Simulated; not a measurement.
# C4K2Au2, r2SCAN: a self-consistent calculation at fixed positions

Program: an electronic-structure code (development build), plane waves with its own PAW datasets. The cell is a known structure type with other elements put in, at an estimated volume. It was generated, and needn't be a real material.

## Input

Lengths are in Å, energies in eV and positions fractional. Keys for the starting density, mixing and convergence are left out.

```yaml
crystal:
  lattice:
    - [5.009431, 0.0, 0.0]
    - [0.0, 5.009431, 0.0]
    - [0.0, 0.0, 7.762179]
  atoms:
    - { symbol: C, position: [0.1223, 0.5, 0.5] }
    - { symbol: C, position: [0.5, 0.1223, 0.0] }
    - { symbol: C, position: [0.8777, 0.5, 0.5] }
    - { symbol: C, position: [0.5, 0.8777, 0.0] }
    - { symbol: K, position: [0.0, 0.0, 0.25] }
    - { symbol: K, position: [0.0, 0.0, 0.75] }
    - { symbol: Au, position: [0.5, 0.5, 0.0] }
    - { symbol: Au, position: [0.5, 0.5, 0.5] }
kpoints:
  mp_grid: { grid: [4, 4, 3], shift: [0.5, 0.5, 0.5] }
magnetization:
  spin_polarized: false
scf:
  occupations: { method: fermi_dirac, width: 0.0734 }
  lower_state_search: "off"
hamiltonian:
  pseudopotentials: { kind: paw }
  xc: r2scan
basis:
  ecutwfc: 500
```

## Result

- Free energy: -30417.1273 eV per cell, -3802.1409 eV per atom (its zero depends on the PAW datasets)
- Energy extrapolated to zero smearing: -30417.1273 eV per cell
- Valence electrons: 72
- k-points at the start of the run: 6
- Spin: not polarised

Electrons near each atom are the smooth valence density's integral over a sphere (radii in Å: C 1.06, K 1.40, Au 1.40). The spheres may overlap, only waves up to 11 Å⁻¹ are summed, and the values aren't ionic charges.

| Atom | Electrons |
|---|---|
| C 1 | 4.51 |
| C 2 | 4.51 |
| C 3 | 4.51 |
| C 4 | 4.51 |
| K 5 | 7.80 |
| K 6 | 7.80 |
| Au 7 | 18.35 |
| Au 8 | 18.35 |

Long-wave Fourier components of the smooth valence density, as the integral over the cell of the density times exp(-iG·r), in electrons:

| h k l | d, Å | Re | Im |
|---|---|---|---|
| 0 1 0 | 5.009 | -19.7 | 0.00 |
| 1 0 0 | 5.009 | -19.7 | 0.00 |
| 0 1 1 | 4.209 | 10.7 | 0.00 |
| 0 1 -1 | 4.209 | 10.7 | 0.00 |
| 1 0 1 | 4.209 | -10.7 | 0.00 |
| 1 0 -1 | 4.209 | -10.7 | 0.00 |
| 0 0 2 | 3.881 | 27.6 | 0.00 |
| 1 1 0 | 3.542 | 30.1 | 0.00 |
| 1 -1 0 | 3.542 | 30.1 | 0.00 |
| 0 1 2 | 3.068 | -35.4 | 0.00 |
| 0 1 -2 | 3.068 | -35.4 | 0.00 |
| 1 0 2 | 3.068 | -35.4 | 0.00 |
| 1 0 -2 | 3.068 | -35.4 | 0.00 |
| 1 1 2 | 2.616 | 5.88 | 0.00 |

This state isn't known to be the ground state.
